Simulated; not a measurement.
# Sr2Sn2Ir, r2SCAN: a self-consistent calculation at fixed positions

Program: an electronic-structure code (development build), plane waves with its own PAW datasets. The cell is a crystal's, with a point defect. It was generated, and needn't be a real material.

## Input

Lengths are in Å, energies in eV and positions fractional. Keys for the starting density, mixing and convergence are left out.

```yaml
crystal:
  lattice:
    - [5.309071, 0.153538, -0.029543]
    - [2.471498, -6.118756, 0.038356]
    - [0.026373, 0.039784, -4.646081]
  atoms:
    - { symbol: Sr, position: [0.14017, 0.729022, 0.75941] }
    - { symbol: Sr, position: [0.871189, 0.267851, 0.246478] }
    - { symbol: Sn, position: [0.429993, 0.150812, 0.753994] }
    - { symbol: Sn, position: [0.580764, 0.840493, 0.248424] }
    - { symbol: Ir, position: [0.724115, 0.541136, 0.756347] }
kpoints:
  mp_grid: { grid: [4, 3, 4], shift: [0.5, 0.0, 0.5] }
magnetization:
  spin_polarized: false
scf:
  occupations: { method: fermi_dirac, width: 0.1121 }
  lower_state_search: "off"
hamiltonian:
  pseudopotentials: { kind: paw }
  xc: r2scan
basis:
  ecutwfc: 500
```

## Result

- Free energy: -31137.5043 eV per cell, -6227.5009 eV per atom (its zero depends on the PAW datasets)
- Energy extrapolated to zero smearing: -31137.4458 eV per cell
- Valence electrons: 65
- k-points at the start of the run: 24
- Spin: not polarised

Electrons near each atom are the smooth valence density's integral over a sphere (radii in Å: Sr 1.40, Sn 1.40, Ir 1.40). The spheres may overlap, only waves up to 11 Å⁻¹ are summed, and the values aren't ionic charges.

| Atom | Electrons |
|---|---|
| Sr 1 | 8.10 |
| Sr 2 | 8.11 |
| Sn 3 | 12.16 |
| Sn 4 | 12.21 |
| Ir 5 | 15.94 |

Long-wave Fourier components of the smooth valence density, as its integral over the cell times exp(-iG·r), in electrons:

| h k l | d, Å | Re | Im |
|---|---|---|---|
| 0 1 0 | 6.187 | -2.96 | 4.17 |
| 1 0 0 | 4.980 | -12.8 | 14.3 |
| 1 1 0 | 4.774 | -11.4 | -13.9 |
| 0 0 1 | 4.645 | 1.48 | 13.6 |
| 0 1 -1 | 3.745 | -1.78 | 11.7 |
| 0 1 1 | 3.686 | 1.13 | -11.1 |
| 1 0 1 | 3.425 | 5.01 | -2.12 |
| 1 0 -1 | 3.369 | -5.08 | 2.56 |
| 1 -1 0 | 3.352 | -6.29 | -9.63 |
| 1 1 1 | 3.334 | -5.33 | -1.04 |
| 1 1 -1 | 3.324 | 5.25 | 0.56 |
| 1 2 0 | 3.167 | -6.12 | 10.1 |
| 0 2 0 | 3.094 | -6.54 | -5.63 |
| 1 -1 1 | 2.744 | 27.6 | 2.05 |

This state isn't known to be the ground state.
